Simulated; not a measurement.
# CoN2C2S2, revPBE0: a self-consistent calculation at fixed positions

Program: an electronic-structure code (development build), plane waves with its own PAW datasets. The cell is strained, with displaced atoms. It was generated, and needn't be a real material.

## Input

Lengths are in Å, energies in eV and positions fractional. Keys for the starting density, mixing and convergence are left out.

```yaml
crystal:
  lattice:
    - [0.003171, 3.669174, -0.00426]
    - [5.246965, -1.830051, 0.003204]
    - [1.717716, 0.008251, -5.836641]
  atoms:
    - { symbol: Co, position: [0.016657, 0.999081, 0.021166] }
    - { symbol: "N", position: [0.858138, 0.737835, 0.812369] }
    - { symbol: "N", position: [0.121254, 0.285168, 0.179748] }
    - { symbol: C, position: [0.763175, 0.522777, 0.775417] }
    - { symbol: C, position: [0.27393, 0.485053, 0.222982] }
    - { symbol: S, position: [0.624825, 0.246866, 0.736479] }
    - { symbol: S, position: [0.347622, 0.741129, 0.26005] }
kpoints:
  mp_grid: { grid: [3, 2, 2], shift: [0, 0, 0] }
magnetization:
  spin_polarized: false
scf:
  occupations: { method: fermi_dirac, width: 0.0868 }
hamiltonian:
  pseudopotentials: { kind: paw }
  xc: revpbe0
basis:
  ecutwfc: 420
```

## Result

The hybrid ran on the mesh above. Its free energy and density were then corrected to a 5×4×3 mesh, by adding the change that a revPBE run showed between the two meshes.

- Free energy: -8204.9285 eV per cell, -1172.1326 eV per atom (its zero depends on the PAW datasets)
- Valence electrons: 47
- k-points at the start of the run: 8
- Spin: not polarised

Electrons near each atom are the smooth valence density's integral over a sphere (radii in Å: Co 1.39, N 1.02, C 1.06, S 1.32). The spheres may overlap, only waves up to 11 Å⁻¹ are summed, and the values aren't ionic charges.

| Atom | Electrons |
|---|---|
| Co 1 | 16.46 |
| N 2 | 5.24 |
| N 3 | 5.37 |
| C 4 | 4.88 |
| C 5 | 5.24 |
| S 6 | 5.88 |
| S 7 | 6.15 |

Long-wave Fourier components of the smooth valence density, as its integral over the cell times exp(-iG·r), in electrons:

| h k l | d, Å | Re | Im |
|---|---|---|---|
| 0 0 1 | 5.837 | 19.3 | -1.95 |
| 0 1 0 | 5.035 | 7.24 | 0.33 |
| 0 1 1 | 4.490 | 12.8 | -1.03 |
| 1 0 0 | 3.449 | 14.1 | -1.44 |
| 1 -1 0 | 3.446 | 13.9 | -1.05 |
| 0 1 -1 | 3.371 | 12.8 | 1.05 |
| 1 0 1 | 3.107 | 1.16 | -3.16 |
| 1 -1 -1 | 3.099 | 1.87 | 0.18 |
| 0 0 2 | 2.918 | -1.37 | -3.64 |
| 0 1 2 | 2.906 | 11.1 | -3.19 |
| 1 -1 1 | 2.852 | 25.5 | -2.10 |
| 1 0 -1 | 2.848 | 26.1 | 0.35 |
| 0 2 1 | 2.593 | 12.5 | -1.43 |
| 0 2 0 | 2.518 | 5.65 | 0.47 |

This state isn't known to be the ground state.
